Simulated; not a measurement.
# I2Te3BrSr2Bi2, PBE: a self-consistent calculation at fixed positions

Program: an electronic-structure code (development build), plane waves with its own PAW datasets. The cell is a crystal's, with a point defect. It was generated, and needn't be a real material.

## Input

Lengths are in Å, energies in eV and positions fractional. Keys for the starting density, mixing and convergence are left out.

```yaml
crystal:
  lattice:
    - [6.721734, 0.009239, 0.140886]
    - [3.350219, -7.665975, 0.053752]
    - [-0.137623, -0.014149, -6.38126]
  atoms:
    - { symbol: I, position: [0.758118, 0.491231, 0.76395] }
    - { symbol: I, position: [0.276991, 0.475535, 0.255774] }
    - { symbol: Te, position: [0.242541, 0.015643, 0.997861] }
    - { symbol: Br, position: [0.78572, 0.985117, 0.527508] }
    - { symbol: Te, position: [0.783445, 0.986301, 0.997454] }
    - { symbol: Te, position: [0.261712, 0.007121, 0.483972] }
    - { symbol: Sr, position: [0.418489, 0.178351, 0.737438] }
    - { symbol: Sr, position: [0.612119, 0.789619, 0.248222] }
    - { symbol: Bi, position: [0.061093, 0.85279, 0.748549] }
    - { symbol: Bi, position: [0.956036, 0.123013, 0.226965] }
kpoints:
  mp_grid: { grid: [3, 3, 3], shift: [0.5, 0.0, 0.5] }
magnetization:
  spin_polarized: false
scf:
  occupations: { method: fermi_dirac }
  lower_state_search: "off"
hamiltonian:
  pseudopotentials: { kind: paw }
  xc: pbe
basis:
  ecutwfc: 420
```

## Result

- Free energy: -70621.1291 eV per cell, -7062.1129 eV per atom (its zero depends on the PAW datasets)
- Energy extrapolated to zero smearing: -70621.0830 eV per cell
- Valence electrons: 139
- k-points at the start of the run: 14
- Spin: not polarised

Electrons near each atom are the smooth valence density's integral over a sphere (radii in Å: I 1.40, Te 1.40, Br 1.40, Sr 1.40, Bi 1.40). The spheres may overlap, only waves up to 11 Å⁻¹ are summed, and the values aren't ionic charges.

| Atom | Electrons |
|---|---|
| I 1 | 15.07 |
| I 2 | 15.07 |
| Te 3 | 14.80 |
| Br 4 | 6.69 |
| Te 5 | 14.87 |
| Te 6 | 14.70 |
| Sr 7 | 8.39 |
| Sr 8 | 8.21 |
| Bi 9 | 13.48 |
| Bi 10 | 13.58 |

Long-wave Fourier components of the smooth valence density, as its integral over the cell times exp(-iG·r), in electrons:

| h k l | d, Å | Re | Im |
|---|---|---|---|
| 0 1 0 | 7.670 | 41.9 | -1.64 |
| 0 0 1 | 6.377 | 10.4 | 0.08 |
| 1 0 0 | 6.159 | 12.7 | -8.58 |
| 1 1 0 | 6.147 | 9.13 | -7.93 |
| 0 1 1 | 4.914 | 2.74 | -0.73 |
| 0 1 -1 | 4.893 | 13.5 | -0.62 |
| 1 0 -1 | 4.523 | 18.8 | 7.77 |
| 1 1 -1 | 4.510 | -2.74 | 4.93 |
| 1 1 1 | 4.346 | 9.40 | 4.74 |
| 1 0 1 | 4.343 | -8.68 | 12.1 |
| 1 -1 0 | 4.074 | 19.3 | -10.3 |
| 1 2 0 | 4.064 | 4.94 | -6.39 |
| 0 2 0 | 3.835 | 50.1 | 2.30 |
| 1 -1 -1 | 3.480 | -43.1 | 15.8 |

This state isn't known to be the ground state.
